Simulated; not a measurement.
# Ba4Ge20Si, PBE: a self-consistent calculation at fixed positions

Program: an electronic-structure code (development build), plane waves with its own PAW datasets. The cell is a crystal's, with a point defect. It was generated, and needn't be a real material.

## Input

Lengths are in Å, energies in eV and positions fractional. Keys for the starting density, mixing and convergence are left out.

```yaml
crystal:
  lattice:
    - [-4.281597, 2.487866, 7.034418]
    - [8.559892, 0.008886, -0.005164]
    - [0.010381, 9.933102, 0.012833]
  atoms:
    - { symbol: Ba, position: [0.57026, 0.770169, 0.747506] }
    - { symbol: Ba, position: [0.567194, 0.776391, 0.231425] }
    - { symbol: Ba, position: [0.450159, 0.236636, 0.734405] }
    - { symbol: Ba, position: [0.41528, 0.236472, 0.25025] }
    - { symbol: Ge, position: [0.098016, 0.064365, 0.122129] }
    - { symbol: Ge, position: [0.094662, 0.033198, 0.619914] }
    - { symbol: Ge, position: [0.909827, 0.978293, 0.405842] }
    - { symbol: Ge, position: [0.938978, 0.975162, 0.889437] }
    - { symbol: Ge, position: [0.125419, 0.710208, 0.348855] }
    - { symbol: Ge, position: [0.104867, 0.682528, 0.820845] }
    - { symbol: Ge, position: [0.14103, 0.392946, 0.342233] }
    - { symbol: Ge, position: [0.125461, 0.383522, 0.842031] }
    - { symbol: Ge, position: [0.861531, 0.582727, 0.151747] }
    - { symbol: Ge, position: [0.859822, 0.611577, 0.64949] }
    - { symbol: Ge, position: [0.906385, 0.275191, 0.160375] }
    - { symbol: Ge, position: [0.907929, 0.283558, 0.620982] }
    - { symbol: Ge, position: [0.256203, 0.415393, 0.063053] }
    - { symbol: Ge, position: [0.263529, 0.405717, 0.572726] }
    - { symbol: Ge, position: [0.279382, 0.8834, 0.058913] }
    - { symbol: Ge, position: [0.248594, 0.826218, 0.547879] }
    - { symbol: Ge, position: [0.769457, 0.143574, 0.439521] }
    - { symbol: Ge, position: [0.732393, 0.137012, 0.950397] }
    - { symbol: Ge, position: [0.761201, 0.582318, 0.422958] }
    - { symbol: Ge, position: [0.754724, 0.60828, 0.940813] }
    - { symbol: Si, position: [0.979461, 0.805144, 0.51869] }
kpoints:
  mp_grid: { grid: [3, 3, 2], shift: [0.0, 0.0, 0.5] }
magnetization:
  spin_polarized: false
scf:
  occupations: { method: fermi_dirac }
  lower_state_search: "off"
hamiltonian:
  pseudopotentials: { kind: paw }
  xc: pbe
basis:
  ecutwfc: 420
```

## Result

- Free energy: -110327.3542 eV per cell, -4413.0942 eV per atom (its zero depends on the PAW datasets)
- Energy extrapolated to zero smearing: -110327.1876 eV per cell
- Valence electrons: 324
- k-points at the start of the run: 9
- Spin: not polarised

Electrons near each atom are the smooth valence density's integral over a sphere (radii in Å: Ba 1.40, Ge 1.40, Si 1.40). The spheres may overlap, only waves up to 11 Å⁻¹ are summed, and the values aren't ionic charges.

| Atom | Electrons |
|---|---|
| Ba 1 | 7.37 |
| Ba 2 | 7.39 |
| Ba 3 | 7.38 |
| Ba 4 | 7.42 |
| Ge 5 | 12.87 |
| Ge 6 | 13.23 |
| Ge 7 | 13.23 |
| Ge 8 | 12.83 |
| Ge 9 | 13.12 |
| Ge 10 | 12.81 |
| Ge 11 | 12.89 |
| Ge 12 | 12.88 |
| Ge 13 | 12.82 |
| Ge 14 | 13.69 |
| Ge 15 | 12.81 |
| Ge 16 | 12.86 |
| Ge 17 | 12.94 |
| Ge 18 | 12.88 |
| Ge 19 | 12.65 |
| Ge 20 | 13.06 |
| Ge 21 | 13.14 |
| Ge 22 | 12.67 |
| Ge 23 | 13.02 |
| Ge 24 | 12.84 |
| Si 25 | 5.61 |

Long-wave Fourier components of the smooth valence density, as its integral over the cell times exp(-iG·r), in electrons:

| h k l | d, Å | Re | Im |
|---|---|---|---|
| 0 0 1 | 9.358 | -8.12 | -1.96 |
| 1 -1 0 | 7.315 | 3.85 | 5.88 |
| 0 1 0 | 7.307 | -10.4 | -3.21 |
| 1 0 0 | 7.029 | 90.8 | -4.43 |
| 1 0 1 | 6.825 | -9.73 | 1.44 |
| 0 1 1 | 6.326 | -4.86 | -5.19 |
| 1 -1 1 | 6.316 | 5.37 | 4.96 |
| 1 -1 -1 | 5.334 | -1.56 | -1.08 |
| 0 1 -1 | 5.322 | 7.37 | -3.98 |
| 1 0 -1 | 4.888 | -10.6 | -1.36 |
| 1 0 2 | 4.687 | -23.2 | 11.1 |
| 0 0 2 | 4.679 | 20.8 | -6.92 |
| 0 1 2 | 4.300 | 0.16 | -0.53 |
| 1 -1 2 | 4.292 | -16.8 | -2.36 |

This state isn't known to be the ground state.
